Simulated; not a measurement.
# GdAs, PBE with spin-orbit coupling: a self-consistent calculation at fixed positions

Program: an electronic-structure code (development build), plane waves with its own PAW datasets. The cell is a known structure type with other elements put in, then strained and with its atoms displaced. It was generated, and needn't be a real material.

## Input

Lengths are in Å, energies in eV and positions fractional. Keys for the starting density, mixing and convergence are left out.

```yaml
crystal:
  lattice:
    - [0.025779, 2.845352, 2.917713]
    - [3.057504, -0.123202, 3.066694]
    - [3.009175, 2.946005, -0.074874]
  atoms:
    - { symbol: Gd, position: [0.547441, 0.539186, 0.476198], spin: 7, spin_axis: [0.00633, 0.69816, 0.71591] }
    - { symbol: As, position: [0.085674, 0.012067, 0.930436] }
kpoints:
  mp_grid: { grid: [5, 5, 5], shift: [0.5, 0.0, 0.0] }
magnetization:
  noncollinear: true
  spin_orbit: true
scf:
  occupations: { method: fermi_dirac }
hamiltonian:
  pseudopotentials: { kind: paw_fr }
  xc: pbe
basis:
  ecutwfc: 420
```

## Result

- Free energy: -14201.5480 eV per cell, -7100.7740 eV per atom (its zero depends on the PAW datasets)
- Energy extrapolated to zero smearing: -14201.5428 eV per cell
- Valence electrons: 33
- k-points at the start of the run: 125
- Spin: spinor wavefunctions
- Total spin moment of the cell: about (-6.9, -0.1, 0.4) μB

Electrons near each atom are the smooth valence density's integral over a sphere (radii in Å: Gd 1.40, As 1.40). The spheres may overlap, only waves up to 11 Å⁻¹ are summed, and the values aren't ionic charges. The spin moments are the program's own, under a smooth weight round each atom that overlaps its neighbours', so an atom can show some of a neighbour's spin and they needn't add up to the total.

| Atom | Electrons | Spin moment (x, y, z), μB |
|---|---|---|
| Gd 1 | 15.64 | -6.58, -0.07, 0.37 |
| As 2 | 14.18 | 0.04, 0.00, 0.00 |

Long-wave Fourier components of the smooth valence density, as the integral over the cell of the density times exp(-iG·r), in electrons:

| h k l | d, Å | Re | Im |
|---|---|---|---|
| 0 1 0 | 3.589 | -0.26 | 2.05 |
| 0 0 1 | 3.514 | -1.48 | 3.00 |
| 1 1 1 | 3.396 | 0.20 | 2.49 |
| 1 0 0 | 3.359 | -1.54 | -2.25 |
| 1 1 0 | 3.023 | 17.3 | -11.3 |
| 0 1 1 | 3.020 | 19.9 | 2.61 |
| 1 0 1 | 2.951 | 20.0 | -2.52 |
| 0 1 -1 | 2.195 | 13.7 | -6.69 |
| 1 2 1 | 2.163 | 13.3 | -6.29 |
| 1 -1 0 | 2.117 | 13.8 | -3.72 |
| 1 0 -1 | 2.111 | 10.6 | -9.28 |
| 1 1 2 | 2.104 | 14.0 | 0.21 |
| 2 1 1 | 2.037 | 10.6 | -9.04 |
| 1 2 0 | 1.871 | 0.94 | 0.01 |

This state isn't known to be the ground state.
